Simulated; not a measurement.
# Sr2Cl4O8, a composed functional: a self-consistent calculation at fixed positions

Program: an electronic-structure code (development build), plane waves with its own PAW datasets. The cell is a slab in vacuum. It was generated, and needn't be a real material.

## Input

Lengths are in Å, energies in eV and positions fractional. Keys for the starting density, mixing and convergence are left out.

```yaml
crystal:
  lattice:
    - [8.628927, 0.0, 0.0]
    - [-2.149128, -9.259847, 0.0]
    - [0.0, 0.0, 19.95054237]
  atoms:
    - { symbol: Sr, position: [0.645918, 0.196202, 0.57192057] }
    - { symbol: Sr, position: [0.127099, 0.18387, 0.56430391] }
    - { symbol: Cl, position: [0.961926, 0.541007, 0.57185469] }
    - { symbol: Cl, position: [0.287143, 0.830307, 0.56646331] }
    - { symbol: Cl, position: [0.793483, 0.84446, 0.56692273] }
    - { symbol: Cl, position: [0.486239, 0.547497, 0.57394642] }
    - { symbol: O, position: [0.816726, 0.463717, 0.53934318] }
    - { symbol: O, position: [0.34654, 0.021118, 0.55036158] }
    - { symbol: O, position: [0.867134, 0.151368, 0.48824943] }
    - { symbol: O, position: [0.101741, 0.465156, 0.53767169] }
    - { symbol: O, position: [0.551383, 0.261538, 0.44270435] }
    - { symbol: O, position: [0.010283, 0.690729, 0.42605358] }
    - { symbol: O, position: [0.480371, 0.585946, 0.49059758] }
    - { symbol: O, position: [0.24677, 0.246917, 0.43927531] }
kpoints:
  mp_grid: { grid: [2, 2, 1], shift: [0.0, 0.5, 0.0] }
magnetization:
  spin_polarized: false
scf:
  occupations: { method: gaussian, width: 0.0631 }
  lower_state_search: "off"
hamiltonian:
  pseudopotentials: { kind: paw }
  xc: { exchange: r2scan, correlation: pbe }
efield:
  axis: 3
  dipole_correction: true
basis:
  ecutwfc: 500
```

## Result

- Free energy: -15960.6590 eV per cell, -1140.0471 eV per atom (its zero depends on the PAW datasets)
- Energy extrapolated to zero smearing: -15960.5834 eV per cell
- Valence electrons: 96
- k-points at the start of the run: 2
- Spin: not polarised

Electrons near each atom are the smooth valence density's integral over a sphere (radii in Å: Sr 1.40, Cl 1.28, O 0.95). The spheres may overlap, only waves up to 11 Å⁻¹ are summed, and the values aren't ionic charges.

| Atom | Electrons |
|---|---|
| Sr 1 | 7.90 |
| Sr 2 | 7.90 |
| Cl 3 | 7.45 |
| Cl 4 | 6.19 |
| Cl 5 | 6.06 |
| Cl 6 | 6.32 |
| O 7 | 5.92 |
| O 8 | 5.52 |
| O 9 | 5.29 |
| O 10 | 5.57 |
| O 11 | 5.13 |
| O 12 | 5.07 |
| O 13 | 5.39 |
| O 14 | 5.14 |

Long-wave Fourier components of the smooth valence density, as its integral over the cell times exp(-iG·r), in electrons:

| h k l | d, Å | Re | Im |
|---|---|---|---|
| 0 0 1 | 19.951 | -88.4 | 16.1 |
| 0 0 2 | 9.975 | 67.7 | -27.9 |
| 0 1 0 | 9.260 | -8.61 | -12.5 |
| 1 0 0 | 8.405 | 2.99 | -2.04 |
| 0 1 1 | 8.399 | 7.15 | 12.2 |
| 0 1 -1 | 8.399 | 9.20 | 11.9 |
| 1 0 1 | 7.746 | -4.10 | 1.80 |
| 1 0 -1 | 7.746 | -1.39 | 1.80 |
| 1 -1 0 | 7.070 | -4.21 | -6.69 |
| 0 1 2 | 6.787 | -5.14 | -11.0 |
| 0 1 -2 | 6.787 | -8.85 | -10.5 |
| 1 -1 1 | 6.664 | 1.97 | 2.16 |
| 1 -1 -1 | 6.664 | 5.78 | 8.76 |
| 0 0 3 | 6.650 | -39.8 | 32.7 |

This state isn't known to be the ground state.
